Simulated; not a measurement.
# Tl4Zr2S6, a composed functional: a self-consistent calculation at fixed positions

Program: an electronic-structure code (development build), plane waves with its own PAW datasets. The cell matches entry 7019865 of the Crystallography Open Database, at 0.983 times its volume per atom.

## Input

Lengths are in Å, energies in eV and positions fractional. Keys for the starting density, mixing and convergence are left out.

```yaml
crystal:
  lattice:
    - [7.86942779, 0.0, 0.0]
    - [0.0, 3.74299607, 0.0]
    - [-1.32912099, 0.0, 10.1284374]
  atoms:
    - { symbol: Tl, position: [0.06374, 0.25, 0.66029] }
    - { symbol: Tl, position: [0.93626, 0.75, 0.33971] }
    - { symbol: Tl, position: [0.75009, 0.25, 0.00227] }
    - { symbol: Tl, position: [0.24991, 0.75, 0.99773] }
    - { symbol: Zr, position: [0.41111, 0.25, 0.33548] }
    - { symbol: Zr, position: [0.58889, 0.75, 0.66452] }
    - { symbol: S, position: [0.1362, 0.25, 0.1927] }
    - { symbol: S, position: [0.8638, 0.75, 0.8073] }
    - { symbol: S, position: [0.4565, 0.25, 0.7868] }
    - { symbol: S, position: [0.5435, 0.75, 0.2132] }
    - { symbol: S, position: [0.6888, 0.25, 0.51506] }
    - { symbol: S, position: [0.3112, 0.75, 0.48494] }
kpoints:
  mp_grid: { grid: [3, 5, 2], shift: [0.5, 0.0, 0.5] }
magnetization:
  spin_polarized: false
scf:
  occupations: { method: fermi_dirac, width: 0.087 }
  lower_state_search: "off"
hamiltonian:
  pseudopotentials: { kind: paw }
  xc: { exchange: rpw86, correlation: lyp }
basis:
  ecutwfc: 420
```

## Result

- Free energy: -60008.0646 eV per cell, -5000.6720 eV per atom (its zero depends on the PAW datasets)
- Energy extrapolated to zero smearing: -60008.0642 eV per cell
- Valence electrons: 112
- k-points at the start of the run: 9
- Spin: not polarised

Electrons near each atom are the smooth valence density's integral over a sphere (radii in Å: Tl 1.40, Zr 1.40, S 1.32). The spheres may overlap, only waves up to 11 Å⁻¹ are summed, and the values aren't ionic charges.

| Atom | Electrons |
|---|---|
| Tl 1 | 11.18 |
| Tl 2 | 11.18 |
| Tl 3 | 11.19 |
| Tl 4 | 11.19 |
| Zr 5 | 10.01 |
| Zr 6 | 10.01 |
| S 7 | 5.40 |
| S 8 | 5.40 |
| S 9 | 5.42 |
| S 10 | 5.42 |
| S 11 | 5.48 |
| S 12 | 5.48 |

Long-wave Fourier components of the smooth valence density, as the integral over the cell of the density times exp(-iG·r), in electrons:

| h k l | d, Å | Re | Im |
|---|---|---|---|
| 0 0 1 | 10.128 | -4.66 | 0.00 |
| 1 0 0 | 7.803 | -3.76 | 0.00 |
| 1 0 -1 | 6.611 | 8.62 | 0.00 |
| 1 0 1 | 5.825 | -5.02 | 0.00 |
| 0 0 2 | 5.064 | -3.14 | 0.00 |
| 1 0 -2 | 4.525 | -0.62 | 0.00 |
| 1 0 2 | 4.016 | -0.88 | 0.00 |
| 2 0 0 | 3.901 | 1.16 | 0.00 |
| 2 0 -1 | 3.811 | -31.8 | 0.00 |
| 0 1 1 | 3.511 | 2.41 | 0.00 |
| 0 1 -1 | 3.511 | -2.41 | 0.00 |
| 2 0 1 | 3.491 | -8.13 | 0.00 |
| 0 0 3 | 3.376 | 28.0 | 0.00 |
| 1 1 0 | 3.375 | 1.84 | 0.00 |

This state isn't known to be the ground state.
